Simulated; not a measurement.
# Ru3Ho, PBE with spin-orbit coupling: a self-consistent calculation at fixed positions

Program: an electronic-structure code (development build), plane waves with its own PAW datasets. The cell is a known structure type with other elements put in, at an estimated volume. It was generated, and needn't be a real material.

## Input

Lengths are in Å, energies in eV and positions fractional. Keys for the starting density, mixing and convergence are left out.

```yaml
crystal:
  lattice:
    - [4.052228, 0.0, 0.0]
    - [0.0, 4.052228, 0.0]
    - [0.0, 0.0, 4.052228]
  atoms:
    - { symbol: Ru, position: [0.0, 0.5, 0.5], spin: 2, spin_axis: [0.0, 0.0, 1.0] }
    - { symbol: Ru, position: [0.5, 0.0, 0.5], spin: -2, spin_axis: [0.0, 0.0, 1.0] }
    - { symbol: Ru, position: [0.5, 0.5, 0.0], spin: 2, spin_axis: [0.0, 0.0, 1.0] }
    - { symbol: Ho, position: [0.0, 0.0, 0.0], spin: -4, spin_axis: [0.0, 0.0, 1.0] }
kpoints:
  mp_grid: { grid: [5, 5, 5], shift: [0.0, 0.0, 0.0] }
magnetization:
  noncollinear: true
  spin_orbit: true
scf:
  occupations: { method: fermi_dirac }
hamiltonian:
  pseudopotentials: { kind: paw_fr }
  xc: pbe
basis:
  ecutwfc: 420
```

## Result

- Free energy: -28972.4133 eV per cell, -7243.1033 eV per atom (its zero depends on the PAW datasets)
- Energy extrapolated to zero smearing: -28972.2919 eV per cell
- Valence electrons: 69
- k-points at the start of the run: 27
- Spin: spinor wavefunctions
- Total spin moment of the cell: about (0.0, 0.0, -4.2) μB

Electrons near each atom are the smooth valence density's integral over a sphere (radii in Å: Ru 1.40, Ho 1.40). The spheres may overlap, only waves up to 11 Å⁻¹ are summed, and the values aren't ionic charges. The spin moments are the program's own, under a smooth weight round each atom that overlaps its neighbours', so an atom can show some of a neighbour's spin and they needn't add up to the total.

| Atom | Electrons | Spin moment (x, y, z), μB |
|---|---|---|
| Ru 1 | 15.10 | 0.00, 0.00, -0.14 |
| Ru 2 | 15.10 | 0.00, 0.00, -0.15 |
| Ru 3 | 15.10 | 0.00, 0.00, -0.15 |
| Ho 4 | 19.23 | 0.00, 0.00, -3.56 |

Long-wave Fourier components of the smooth valence density, as its integral over the cell times exp(-iG·r), in electrons:

| h k l | d, Å | Re | Im |
|---|---|---|---|
| 0 0 1 | 4.052 | 4.10 | 0.00 |
| 0 1 0 | 4.052 | 4.10 | 0.00 |
| 1 0 0 | 4.052 | 4.09 | 0.00 |
| 0 1 1 | 2.865 | 3.79 | 0.00 |
| 0 1 -1 | 2.865 | 3.79 | 0.00 |
| 1 0 1 | 2.865 | 3.79 | 0.00 |
| 1 0 -1 | 2.865 | 3.79 | 0.00 |
| 1 1 0 | 2.865 | 3.79 | 0.00 |
| 1 -1 0 | 2.865 | 3.79 | 0.00 |
| 1 1 1 | 2.340 | 32.8 | 0.00 |
| 1 1 -1 | 2.340 | 32.8 | 0.00 |
| 1 -1 1 | 2.340 | 32.8 | 0.00 |
| 1 -1 -1 | 2.340 | 32.8 | 0.00 |
| 0 0 2 | 2.026 | 27.0 | 0.00 |

A later search on this cell and these settings reached a state 1.3 meV per atom lower, so the state above isn't the ground state. An open f shell has many self-consistent states, and a run often ends in a higher one.
